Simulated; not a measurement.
# BSi2Ni6, PBE: a self-consistent calculation at fixed positions

Program: an electronic-structure code (development build), plane waves with its own PAW datasets. The cell is strained, with displaced atoms. It was generated, and needn't be a real material.

## Input

Lengths are in Å, energies in eV and positions fractional. Keys for the starting density, mixing and convergence are left out.

```yaml
crystal:
  lattice:
    - [6.055994, 0.043686, 0.017295]
    - [-2.990164, 5.293181, 0.034062]
    - [0.008201, 0.023386, 2.879143]
  atoms:
    - { symbol: B, position: [0.011646, 0.032103, 0.489871] }
    - { symbol: Si, position: [0.326478, 0.629655, 0.990829] }
    - { symbol: Si, position: [0.677438, 0.337946, 0.954829] }
    - { symbol: Ni, position: [0.601166, 0.024813, 0.55789] }
    - { symbol: Ni, position: [0.346396, 0.366801, 0.503998] }
    - { symbol: Ni, position: [0.02049, 0.629227, 0.483237] }
    - { symbol: Ni, position: [0.228494, 0.002507, 0.000616] }
    - { symbol: Ni, position: [0.742777, 0.726021, 0.954058] }
    - { symbol: Ni, position: [0.993285, 0.216372, 0.040745] }
kpoints:
  mp_grid: { grid: [4, 4, 6], shift: [0.5, 0.0, 0.5] }
magnetization:
  spin_polarized: false
scf:
  occupations: { method: fermi_dirac }
  lower_state_search: "off"
hamiltonian:
  pseudopotentials: { kind: paw }
  xc: pbe
basis:
  ecutwfc: 420
```

## Result

- Free energy: -36468.5528 eV per cell, -4052.0614 eV per atom (its zero depends on the PAW datasets)
- Energy extrapolated to zero smearing: -36468.4918 eV per cell
- Valence electrons: 119
- k-points at the start of the run: 48
- Spin: not polarised

Electrons near each atom are the smooth valence density's integral over a sphere (radii in Å: B 1.15, Si 1.40, Ni 1.38). The spheres may overlap, only waves up to 11 Å⁻¹ are summed, and the values aren't ionic charges.

| Atom | Electrons |
|---|---|
| B 1 | 3.48 |
| Si 2 | 4.04 |
| Si 3 | 4.11 |
| Ni 4 | 18.06 |
| Ni 5 | 18.42 |
| Ni 6 | 18.05 |
| Ni 7 | 18.31 |
| Ni 8 | 18.09 |
| Ni 9 | 18.70 |

Long-wave Fourier components of the smooth valence density, as its integral over the cell times exp(-iG·r), in electrons:

| h k l | d, Å | Re | Im |
|---|---|---|---|
| 0 1 0 | 5.314 | 10.3 | -3.69 |
| 1 0 0 | 5.294 | 11.4 | -5.14 |
| 1 -1 0 | 5.229 | 10.5 | -1.89 |
| 1 1 0 | 3.077 | -25.8 | 4.47 |
| 1 -2 0 | 3.039 | -32.9 | 5.20 |
| 2 -1 0 | 3.028 | -18.9 | -8.53 |
| 0 0 1 | 2.879 | 0.52 | 4.35 |
| 0 2 0 | 2.657 | -0.18 | -14.1 |
| 2 0 0 | 2.647 | -0.46 | -7.23 |
| 2 -2 0 | 2.615 | 10.7 | 3.59 |
| 0 1 1 | 2.549 | 12.2 | 5.73 |
| 1 0 1 | 2.543 | 9.61 | -3.51 |
| 1 -1 -1 | 2.525 | 21.1 | -1.07 |
| 1 -1 1 | 2.519 | 22.4 | -0.74 |

This state isn't known to be the ground state.
